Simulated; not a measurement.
# Mn3Ge3Yb3, PBE +U: a self-consistent calculation at fixed positions

Program: an electronic-structure code (development build), plane waves with its own PAW datasets. The cell is strained, with displaced atoms. It was generated, and needn't be a real material.

## Input

Lengths are in Å, energies in eV and positions fractional. Keys for the starting density, mixing and convergence are left out.

```yaml
crystal:
  lattice:
    - [7.011466, 0.099634, -0.057677]
    - [-3.419447, 5.846196, -0.206411]
    - [-0.03484, -0.164087, 4.264571]
  atoms:
    - { symbol: Mn, position: [0.24461, 0.000292, 0.502935] }
    - { symbol: Mn, position: [0.767494, 0.76121, 0.494576] }
    - { symbol: Mn, position: [0.983831, 0.22884, 0.494598] }
    - { symbol: Ge, position: [0.346554, 0.679765, 0.510624] }
    - { symbol: Ge, position: [0.670778, 0.33283, 0.49528] }
    - { symbol: Yb, position: [0.570824, 0.994174, 0.002168] }
    - { symbol: Yb, position: [0.416359, 0.422505, 0.012449] }
    - { symbol: Yb, position: [0.011563, 0.597399, 0.012057] }
    - { symbol: Ge, position: [0.998319, 0.004769, 0.992034] }
kpoints:
  mp_grid: { grid: [3, 3, 4], shift: [0.5, 0.0, 0.0] }
magnetization:
  spin_polarized: true
scf:
  occupations: { method: fermi_dirac }
hamiltonian:
  pseudopotentials: { kind: paw }
  xc: pbe
  hubbard:
    projectors: all-electron-ortho-atomic
    sites:
      - { species: Mn, l: d, u_eff: 1.62 }
      - { species: Yb, l: f, u_eff: 2.17 }
basis:
  ecutwfc: 420
```

## Result

- Free energy: -65966.3937 eV per cell, -7329.5993 eV per atom (its zero depends on the PAW datasets)
- Energy extrapolated to zero smearing: -65966.2816 eV per cell
- Valence electrons: 159
- k-points at the start of the run: 19
- Spin: collinear
- Total spin moment of the cell: about 4.2 μB

Electrons near each atom are the smooth valence density's integral over a sphere (radii in Å: Mn 1.40, Ge 1.40, Yb 1.40). The spheres may overlap, only waves up to 11 Å⁻¹ are summed, and the values aren't ionic charges. The spin moments are the program's own, from other spheres that don't overlap.

| Atom | Electrons | Spin moment, μB |
|---|---|---|
| Mn 1 | 14.16 | 3.88 |
| Mn 2 | 14.19 | 3.85 |
| Mn 3 | 14.17 | -3.88 |
| Ge 4 | 13.19 | -0.02 |
| Ge 5 | 13.16 | -0.01 |
| Yb 6 | 22.21 | 0.02 |
| Yb 7 | 22.15 | 0.04 |
| Yb 8 | 22.16 | 0.07 |
| Ge 9 | 13.19 | -0.01 |

Long-wave Fourier components of the smooth valence density, as its integral over the cell times exp(-iG·r), in electrons:

| h k l | d, Å | Re | Im |
|---|---|---|---|
| 1 0 0 | 6.096 | -1.82 | -0.93 |
| 1 -1 0 | 5.948 | -1.97 | -0.09 |
| 0 1 0 | 5.881 | 2.05 | 3.22 |
| 0 0 1 | 4.254 | 9.95 | -2.88 |
| 0 1 -1 | 3.582 | -4.98 | -0.83 |
| 1 0 -1 | 3.579 | -5.82 | -4.11 |
| 1 -1 1 | 3.505 | -4.83 | 0.50 |
| 2 -1 0 | 3.504 | 1.02 | -11.4 |
| 1 1 0 | 3.463 | 2.72 | 11.2 |
| 1 -1 -1 | 3.417 | -3.09 | 0.61 |
| 1 0 1 | 3.405 | -4.17 | -4.15 |
| 1 -2 0 | 3.382 | -3.04 | 13.4 |
| 0 1 1 | 3.326 | -6.37 | 4.31 |
| 2 0 0 | 3.048 | 25.8 | 3.98 |

This state isn't known to be the ground state.
